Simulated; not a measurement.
# O3DyV, a composed functional: a self-consistent calculation at fixed positions

Program: an electronic-structure code (development build), plane waves with its own PAW datasets. The cell is a known structure type with other elements put in, at an estimated volume. It was generated, and needn't be a real material.

## Input

Lengths are in Å, energies in eV and positions fractional. Keys for the starting density, mixing and convergence are left out.

```yaml
crystal:
  lattice:
    - [3.842306, 0.0, 0.0]
    - [0.0, 3.842306, 0.0]
    - [0.0, 0.0, 3.842306]
  atoms:
    - { symbol: O, position: [0.5, 0.5, 0.0] }
    - { symbol: O, position: [0.0, 0.5, 0.5] }
    - { symbol: O, position: [0.5, 0.0, 0.5] }
    - { symbol: Dy, position: [0.0, 0.0, 0.0] }
    - { symbol: V, position: [0.5, 0.5, 0.5] }
kpoints:
  mp_grid: { grid: [5, 5, 5], shift: [0.0, 0.0, 0.0] }
magnetization:
  spin_polarized: false
scf:
  occupations: { method: fermi_dirac, width: 0.0393 }
  lower_state_search: "off"
hamiltonian:
  pseudopotentials: { kind: paw }
  xc: { exchange: { pbe: 0.39, rpbe: 0.61 }, correlation: vwn5 }
basis:
  ecutwfc: 420
```

## Result

- Free energy: -15360.8375 eV per cell, -3072.1675 eV per atom (its zero depends on the PAW datasets)
- Energy extrapolated to zero smearing: -15360.7755 eV per cell
- Valence electrons: 51
- k-points at the start of the run: 10
- Spin: not polarised

Electrons near each atom are the smooth valence density's integral over a sphere (radii in Å: O 0.95, Dy 1.40, V 1.40). The spheres may overlap, only waves up to 11 Å⁻¹ are summed, and the values aren't ionic charges.

| Atom | Electrons |
|---|---|
| O 1 | 5.79 |
| O 2 | 5.79 |
| O 3 | 5.79 |
| Dy 4 | 17.82 |
| V 5 | 13.52 |

Long-wave Fourier components of the smooth valence density, as the integral over the cell of the density times exp(-iG·r), in electrons:

| h k l | d, Å | Re | Im |
|---|---|---|---|
| 0 0 1 | 3.842 | 0.02 | 0.00 |
| 0 1 0 | 3.842 | 0.02 | 0.00 |
| 1 0 0 | 3.842 | 0.02 | 0.00 |
| 0 1 1 | 2.717 | 15.3 | 0.00 |
| 0 1 -1 | 2.717 | 15.3 | 0.00 |
| 1 0 1 | 2.717 | 15.3 | 0.00 |
| 1 0 -1 | 2.717 | 15.3 | 0.00 |
| 1 1 0 | 2.717 | 15.3 | 0.00 |
| 1 -1 0 | 2.717 | 15.3 | 0.00 |
| 1 1 1 | 2.218 | 14.0 | 0.00 |
| 1 1 -1 | 2.218 | 14.0 | 0.00 |
| 1 -1 1 | 2.218 | 14.0 | 0.00 |
| 1 -1 -1 | 2.218 | 14.0 | 0.00 |
| 0 0 2 | 1.921 | 22.4 | 0.00 |

A later search on this cell and these settings reached a state 15 meV per atom lower, so the state above isn't the ground state. Spin polarisation was switched off, and a magnetic state may lie much lower.
